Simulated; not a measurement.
# C2AsSnH9, r2SCAN: a self-consistent calculation at fixed positions

Program: an electronic-structure code (development build), plane waves with its own PAW datasets. The system is an isolated atom, molecule or cluster in a periodic box.

## Input

Lengths are in Å, energies in eV and positions fractional. Keys for the starting density, mixing and convergence are left out.

```yaml
crystal:
  lattice:
    - [15.698769, 0.0, 0.0]
    - [0.0, 14.853254, 0.0]
    - [0.0, 0.0, 13.948957]
  atoms:
    - { symbol: C, position: [0.591911929, 0.41712747, 0.577519544] }
    - { symbol: C, position: [0.564571546, 0.419166336, 0.47387655] }
    - { symbol: As, position: [0.425157804, 0.426574608, 0.480764442] }
    - { symbol: Sn, position: [0.427999489, 0.603484367, 0.49042476] }
    - { symbol: H, position: [0.660687325, 0.413439674, 0.573857802] }
    - { symbol: H, position: [0.572399471, 0.481918158, 0.617705093] }
    - { symbol: H, position: [0.56980732, 0.361354165, 0.618122585] }
    - { symbol: H, position: [0.582010705, 0.358627921, 0.448476184] }
    - { symbol: H, position: [0.585841738, 0.479953629, 0.436202062] }
    - { symbol: H, position: [0.421894366, 0.401311228, 0.586655764] }
    - { symbol: H, position: [0.339312675, 0.633504175, 0.543438263] }
    - { symbol: H, position: [0.442510072, 0.641372079, 0.381877415] }
    - { symbol: H, position: [0.50573637, 0.634367489, 0.573139156] }
kpoints:
  mp_grid: { grid: [1, 1, 1], shift: [0.0, 0.0, 0.0] }
magnetization:
  spin_polarized: false
scf:
  occupations: { method: gaussian, width: 0.0159 }
  lower_state_search: "off"
hamiltonian:
  pseudopotentials: { kind: paw }
  xc: r2scan
basis:
  ecutwfc: 500
```

## Result

- Free energy: -11548.8730 eV per cell, -888.3748 eV per atom (its zero depends on the PAW datasets)
- Energy extrapolated to zero smearing: -11548.8730 eV per cell
- Valence electrons: 46
- k-points at the start of the run: 1
- Spin: not polarised

Electrons near each atom are the smooth valence density's integral over a sphere (radii in Å: C 1.06, As 1.40, Sn 1.40, H 0.66). The spheres may overlap, only waves up to 11 Å⁻¹ are summed, and the values aren't ionic charges.

| Atom | Electrons |
|---|---|
| C 1 | 4.64 |
| C 2 | 4.47 |
| As 3 | 14.19 |
| Sn 4 | 12.61 |
| H 5 | 0.90 |
| H 6 | 0.81 |
| H 7 | 0.92 |
| H 8 | 1.00 |
| H 9 | 0.87 |
| H 10 | 0.70 |
| H 11 | 0.70 |
| H 12 | 0.69 |
| H 13 | 0.65 |

Long-wave Fourier components of the smooth valence density, as the integral over the cell of the density times exp(-iG·r), in electrons:

| h k l | d, Å | Re | Im |
|---|---|---|---|
| 1 0 0 | 15.699 | -39.6 | -7.96 |
| 0 1 0 | 14.853 | -37.6 | -2.78 |
| 0 0 1 | 13.949 | -42.9 | 0.23 |
| 1 1 0 | 10.789 | 36.5 | 8.62 |
| 1 -1 0 | 10.789 | 28.3 | 4.00 |
| 1 0 1 | 10.427 | 34.7 | 8.25 |
| 1 0 -1 | 10.427 | 39.3 | 8.00 |
| 0 1 1 | 10.168 | 36.2 | 2.24 |
| 0 1 -1 | 10.168 | 34.1 | 2.55 |
| 1 1 1 | 8.534 | -32.9 | -7.97 |
| 1 1 -1 | 8.534 | -35.1 | -9.04 |
| 1 -1 1 | 8.534 | -23.9 | -5.26 |
| 1 -1 -1 | 8.534 | -29.4 | -3.71 |
| 2 0 0 | 7.849 | 23.6 | 13.5 |

This state isn't known to be the ground state.
